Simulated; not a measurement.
# Ti4Os3Ir, a composed functional: a self-consistent calculation at fixed positions

Program: an electronic-structure code (development build), plane waves with its own PAW datasets. The cell is a crystal's, with a point defect. It was generated, and needn't be a real material.

## Input

Lengths are in Å, energies in eV and positions fractional. Keys for the starting density, mixing and convergence are left out.

```yaml
crystal:
  lattice:
    - [6.162612, 3.085667, 0.00305]
    - [0.004578, 6.162179, 0.000283]
    - [0.001454, 0.000141, 3.076084]
  atoms:
    - { symbol: Ti, position: [0.218922, 0.165638, 0.482697] }
    - { symbol: Ti, position: [0.260548, 0.61339, 0.496472] }
    - { symbol: Ti, position: [0.721092, 0.361957, 0.486904] }
    - { symbol: Ti, position: [0.751103, 0.85456, 0.464972] }
    - { symbol: Os, position: [0.008872, 0.020297, 0.019236] }
    - { symbol: Ir, position: [0.00722, 0.461898, 0.98805] }
    - { symbol: Os, position: [0.522204, 0.224393, 0.028672] }
    - { symbol: Os, position: [0.511102, 0.75936, 0.008327] }
kpoints:
  mp_grid: { grid: [3, 3, 6], shift: [0.5, 0.0, 0.5] }
magnetization:
  spin_polarized: false
scf:
  occupations: { method: cold, width: 0.0156 }
  lower_state_search: "off"
hamiltonian:
  pseudopotentials: { kind: paw }
  xc: { exchange: slater, correlation: lyp }
basis:
  ecutwfc: 420
```

## Result

- Free energy: -54325.3659 eV per cell, -6790.6707 eV per atom (its zero depends on the PAW datasets)
- Energy extrapolated to zero smearing: -54325.3660 eV per cell
- Valence electrons: 113
- k-points at the start of the run: 27
- Spin: not polarised

Electrons near each atom are the smooth valence density's integral over a sphere (radii in Å: Ti 1.40, Os 1.40, Ir 1.40). The spheres may overlap, only waves up to 11 Å⁻¹ are summed, and the values aren't ionic charges.

| Atom | Electrons |
|---|---|
| Ti 1 | 11.80 |
| Ti 2 | 11.15 |
| Ti 3 | 11.59 |
| Ti 4 | 11.42 |
| Os 5 | 15.00 |
| Ir 6 | 16.31 |
| Os 7 | 15.13 |
| Os 8 | 14.97 |

Long-wave Fourier components of the smooth valence density, as its integral over the cell times exp(-iG·r), in electrons:

| h k l | d, Å | Re | Im |
|---|---|---|---|
| 1 0 0 | 6.160 | 0.62 | 1.51 |
| 1 1 0 | 5.515 | -2.55 | -3.46 |
| 0 1 0 | 5.508 | -0.61 | -6.80 |
| 2 1 0 | 3.420 | -3.67 | -4.06 |
| 1 -1 0 | 3.415 | 0.71 | 6.79 |
| 1 2 0 | 3.081 | 7.67 | -1.33 |
| 2 0 0 | 3.080 | 8.88 | -10.4 |
| 0 0 1 | 3.076 | 8.26 | -5.82 |
| 2 2 0 | 2.757 | 5.67 | 3.34 |
| 0 2 0 | 2.754 | -5.20 | 1.12 |
| 1 0 1 | 2.753 | 2.65 | 2.51 |
| 1 0 -1 | 2.751 | -0.10 | -0.63 |
| 1 1 1 | 2.687 | -1.15 | -4.60 |
| 0 1 -1 | 2.686 | 3.83 | 1.07 |

This state isn't known to be the ground state.
